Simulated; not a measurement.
# PdRb2Br6, PBE: a self-consistent calculation at fixed positions

Program: an electronic-structure code (development build), plane waves with its own PAW datasets. The cell is a known structure type with other elements put in, at an estimated volume. It was generated, and needn't be a real material.

## Input

Lengths are in Å, energies in eV and positions fractional. Keys for the starting density, mixing and convergence are left out.

```yaml
crystal:
  lattice:
    - [0.0, 5.26864, 5.26864]
    - [5.26864, 0.0, 5.26864]
    - [5.26864, 5.26864, 0.0]
  atoms:
    - { symbol: Pd, position: [0.0, 0.0, 0.0] }
    - { symbol: Rb, position: [0.25, 0.25, 0.25] }
    - { symbol: Rb, position: [0.75, 0.75, 0.75] }
    - { symbol: Br, position: [0.76, 0.24, 0.24] }
    - { symbol: Br, position: [0.24, 0.76, 0.24] }
    - { symbol: Br, position: [0.24, 0.76, 0.76] }
    - { symbol: Br, position: [0.76, 0.24, 0.76] }
    - { symbol: Br, position: [0.24, 0.24, 0.76] }
    - { symbol: Br, position: [0.76, 0.76, 0.24] }
kpoints:
  mp_grid: { grid: [3, 3, 3], shift: [0.0, 0.0, 0.0] }
magnetization:
  spin_polarized: false
scf:
  occupations: { method: fermi_dirac }
  lower_state_search: "off"
hamiltonian:
  pseudopotentials: { kind: paw }
  xc: pbe
basis:
  ecutwfc: 420
```

## Result

- Free energy: -30215.5121 eV per cell, -3357.2791 eV per atom (its zero depends on the PAW datasets)
- Energy extrapolated to zero smearing: -30215.5010 eV per cell
- Valence electrons: 78
- k-points at the start of the run: 4
- Spin: not polarised

Electrons near each atom are the smooth valence density's integral over a sphere (radii in Å: Pd 1.40, Rb 1.40, Br 1.40). The spheres may overlap, only waves up to 11 Å⁻¹ are summed, and the values aren't ionic charges.

| Atom | Electrons |
|---|---|
| Pd 1 | 17.23 |
| Rb 2 | 7.44 |
| Rb 3 | 7.44 |
| Br 4 | 6.02 |
| Br 5 | 6.02 |
| Br 6 | 6.02 |
| Br 7 | 6.02 |
| Br 8 | 6.02 |
| Br 9 | 6.02 |

Long-wave Fourier components of the smooth valence density, as its integral over the cell times exp(-iG·r), in electrons:

| h k l | d, Å | Re | Im |
|---|---|---|---|
| 0 0 1 | 6.084 | 18.1 | 0.00 |
| 0 1 0 | 6.084 | 18.1 | 0.00 |
| 1 0 0 | 6.084 | 18.1 | 0.00 |
| 1 1 1 | 6.084 | 18.1 | 0.00 |
| 0 1 1 | 5.269 | 12.5 | 0.00 |
| 1 0 1 | 5.269 | 12.5 | 0.00 |
| 1 1 0 | 5.269 | 12.5 | 0.00 |
| 0 1 -1 | 3.725 | 15.8 | 0.00 |
| 1 0 -1 | 3.725 | 15.8 | 0.00 |
| 1 1 2 | 3.725 | 15.8 | 0.00 |
| 1 2 1 | 3.725 | 15.8 | 0.00 |
| 1 -1 0 | 3.725 | 15.8 | 0.00 |
| 2 1 1 | 3.725 | 15.8 | 0.00 |
| 0 1 2 | 3.177 | 11.6 | 0.00 |

This state isn't known to be the ground state.
